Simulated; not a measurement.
# Si2Zr2O8, PBE: a self-consistent calculation at fixed positions

Program: an electronic-structure code (development build), plane waves with its own PAW datasets. The cell is strained, with displaced atoms. It was generated, and needn't be a real material.

## Input

Lengths are in Å, energies in eV and positions fractional. Keys for the starting density, mixing and convergence are left out.

```yaml
crystal:
  lattice:
    - [-3.218435, 3.290256, 2.900874]
    - [3.212158, -3.313094, 2.919222]
    - [3.179991, 3.274651, -2.926177]
  atoms:
    - { symbol: Si, position: [0.389516, 0.627436, 0.759102] }
    - { symbol: Si, position: [0.622466, 0.369854, 0.242286] }
    - { symbol: Zr, position: [0.873571, 0.121112, 0.753559] }
    - { symbol: Zr, position: [0.115635, 0.852301, 0.21423] }
    - { symbol: O, position: [0.273164, 0.193521, 0.063691] }
    - { symbol: O, position: [0.219735, 0.634244, 0.944096] }
    - { symbol: O, position: [0.645331, 0.198337, 0.438637] }
    - { symbol: O, position: [0.18762, 0.256228, 0.576913] }
    - { symbol: O, position: [0.729159, 0.818698, 0.950589] }
    - { symbol: O, position: [0.826518, 0.748162, 0.437364] }
    - { symbol: O, position: [0.385631, 0.799574, 0.576459] }
    - { symbol: O, position: [0.806832, 0.377313, 0.066905] }
kpoints:
  mp_grid: { grid: [4, 4, 4], shift: [0.5, 0.0, 0.5] }
magnetization:
  spin_polarized: false
scf:
  occupations: { method: fermi_dirac }
  lower_state_search: "off"
hamiltonian:
  pseudopotentials: { kind: paw }
  xc: pbe
basis:
  ecutwfc: 420
```

## Result

- Free energy: -14194.0656 eV per cell, -1182.8388 eV per atom (its zero depends on the PAW datasets)
- Energy extrapolated to zero smearing: -14194.0656 eV per cell
- Valence electrons: 80
- k-points at the start of the run: 32
- Spin: not polarised

Electrons near each atom are the smooth valence density's integral over a sphere (radii in Å: Si 1.40, Zr 1.40, O 0.95). The spheres may overlap, only waves up to 11 Å⁻¹ are summed, and the values aren't ionic charges.

| Atom | Electrons |
|---|---|
| Si 1 | 8.97 |
| Si 2 | 8.16 |
| Zr 3 | 10.46 |
| Zr 4 | 10.40 |
| O 5 | 5.99 |
| O 6 | 6.04 |
| O 7 | 5.89 |
| O 8 | 5.93 |
| O 9 | 6.03 |
| O 10 | 5.93 |
| O 11 | 5.94 |
| O 12 | 6.02 |

Long-wave Fourier components of the smooth valence density, as the integral over the cell of the density times exp(-iG·r), in electrons:

| h k l | d, Å | Re | Im |
|---|---|---|---|
| 1 -1 0 | 4.607 | -0.72 | 1.53 |
| 0 0 1 | 4.553 | 2.70 | 0.34 |
| 0 1 -1 | 4.372 | -7.71 | 0.21 |
| 1 0 0 | 4.338 | 7.36 | 0.76 |
| 1 0 -1 | 4.308 | 5.88 | -0.74 |
| 0 1 0 | 4.298 | 7.73 | 1.00 |
| 1 -1 1 | 3.282 | -22.0 | -0.07 |
| 1 -1 -1 | 3.196 | 21.2 | -1.79 |
| 1 1 -1 | 2.910 | -1.09 | -0.37 |
| 1 -2 1 | 2.626 | 4.08 | 0.76 |
| 2 -1 0 | 2.614 | 4.26 | -2.33 |
| 0 1 -2 | 2.608 | 2.10 | 1.42 |
| 1 0 1 | 2.592 | 3.62 | -2.33 |
| 1 -2 0 | 2.588 | 4.88 | 1.30 |

This state isn't known to be the ground state.
